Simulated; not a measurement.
# YSe, a composed functional: a self-consistent calculation at fixed positions

Program: an electronic-structure code (development build), plane waves with its own PAW datasets. The cell is a known structure type with other elements put in, at an estimated volume. It was generated, and needn't be a real material.

## Input

Lengths are in Å, energies in eV and positions fractional. Keys for the starting density, mixing and convergence are left out.

```yaml
crystal:
  lattice:
    - [0.0, 2.903607, 2.903607]
    - [2.903607, 0.0, 2.903607]
    - [2.903607, 2.903607, 0.0]
  atoms:
    - { symbol: "Y", position: [0.5, 0.5, 0.5] }
    - { symbol: Se, position: [0.0, 0.0, 0.0] }
kpoints:
  mp_grid: { grid: [5, 5, 5], shift: [0.0, 0.0, 0.0] }
magnetization:
  spin_polarized: false
scf:
  occupations: { method: fermi_dirac }
  lower_state_search: "off"
hamiltonian:
  pseudopotentials: { kind: paw }
  xc: { exchange: r2scan, correlation: pbe }
basis:
  ecutwfc: 500
```

## Result

- Free energy: -9341.1251 eV per cell, -4670.5626 eV per atom (its zero depends on the PAW datasets)
- Energy extrapolated to zero smearing: -9341.1063 eV per cell
- Valence electrons: 27
- k-points at the start of the run: 10
- Spin: not polarised

Electrons near each atom are the smooth valence density's integral over a sphere (radii in Å: Y 1.40, Se 1.40). The spheres may overlap, only waves up to 11 Å⁻¹ are summed, and the values aren't ionic charges.

| Atom | Electrons |
|---|---|
| Y 1 | 8.81 |
| Se 2 | 15.24 |

Long-wave Fourier components of the smooth valence density, as its integral over the cell times exp(-iG·r), in electrons:

| h k l | d, Å | Re | Im |
|---|---|---|---|
| 0 0 1 | 3.353 | 5.83 | 0.00 |
| 0 1 0 | 3.353 | 5.83 | 0.00 |
| 1 0 0 | 3.353 | 5.83 | 0.00 |
| 1 1 1 | 3.353 | 5.83 | 0.00 |
| 0 1 1 | 2.904 | 15.7 | 0.00 |
| 1 0 1 | 2.904 | 15.7 | 0.00 |
| 1 1 0 | 2.904 | 15.7 | 0.00 |
| 1 2 1 | 2.053 | 10.9 | 0.00 |
| 2 1 1 | 2.053 | 10.9 | 0.00 |
| 0 1 -1 | 2.053 | 10.9 | 0.00 |
| 1 0 -1 | 2.053 | 10.9 | 0.00 |
| 1 1 2 | 2.053 | 10.9 | 0.00 |
| 1 -1 0 | 2.053 | 10.9 | 0.00 |
| 0 1 2 | 1.751 | 4.59 | 0.00 |

This state isn't known to be the ground state.
